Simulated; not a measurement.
# LaO, Hartree-Fock: a self-consistent calculation at fixed positions

Program: an electronic-structure code (development build), plane waves with its own PAW datasets. The cell is a known structure type with other elements put in, at an estimated volume. It was generated, and needn't be a real material.

## Input

Lengths are in Å, energies in eV and positions fractional. Keys for the starting density, mixing and convergence are left out.

```yaml
crystal:
  lattice:
    - [0.0, 2.589801, 2.589801]
    - [2.589801, 0.0, 2.589801]
    - [2.589801, 2.589801, 0.0]
  atoms:
    - { symbol: La, position: [0.0, 0.0, 0.0] }
    - { symbol: O, position: [0.5, 0.5, 0.5] }
kpoints:
  mp_grid: { grid: [4, 4, 4], shift: [0, 0, 0] }
magnetization:
  spin_polarized: false
scf:
  occupations: { method: fermi_dirac }
hamiltonian:
  pseudopotentials: { kind: paw }
  xc: hf
basis:
  ecutwfc: 420
```

## Result

The hybrid ran on the mesh above. Its free energy and density were then corrected to a 6×6×6 mesh, by adding the change that a PBE run showed between the two meshes.

- Free energy: -6741.1190 eV per cell, -3370.5595 eV per atom (its zero depends on the PAW datasets)
- Valence electrons: 17
- k-points at the start of the run: 8
- Spin: not polarised

Electrons near each atom are the smooth valence density's integral over a sphere (radii in Å: La 1.40, O 0.95). The spheres may overlap, only waves up to 11 Å⁻¹ are summed, and the values aren't ionic charges.

| Atom | Electrons |
|---|---|
| La 1 | 8.17 |
| O 2 | 5.80 |

Long-wave Fourier components of the smooth valence density, as its integral over the cell times exp(-iG·r), in electrons:

| h k l | d, Å | Re | Im |
|---|---|---|---|
| 0 0 1 | 2.990 | -0.69 | 0.00 |
| 0 1 0 | 2.990 | -0.69 | 0.00 |
| 1 0 0 | 2.990 | -0.69 | 0.00 |
| 1 1 1 | 2.990 | -0.69 | 0.00 |
| 0 1 1 | 2.590 | 7.11 | 0.00 |
| 1 0 1 | 2.590 | 7.11 | 0.00 |
| 1 1 0 | 2.590 | 7.11 | 0.00 |
| 1 2 1 | 1.831 | 3.54 | 0.00 |
| 2 1 1 | 1.831 | 3.54 | 0.00 |
| 0 1 -1 | 1.831 | 3.54 | 0.00 |
| 1 0 -1 | 1.831 | 3.54 | 0.00 |
| 1 1 2 | 1.831 | 3.54 | 0.00 |
| 1 -1 0 | 1.831 | 3.54 | 0.00 |
| 0 1 2 | 1.562 | -1.68 | 0.00 |

This state isn't known to be the ground state.
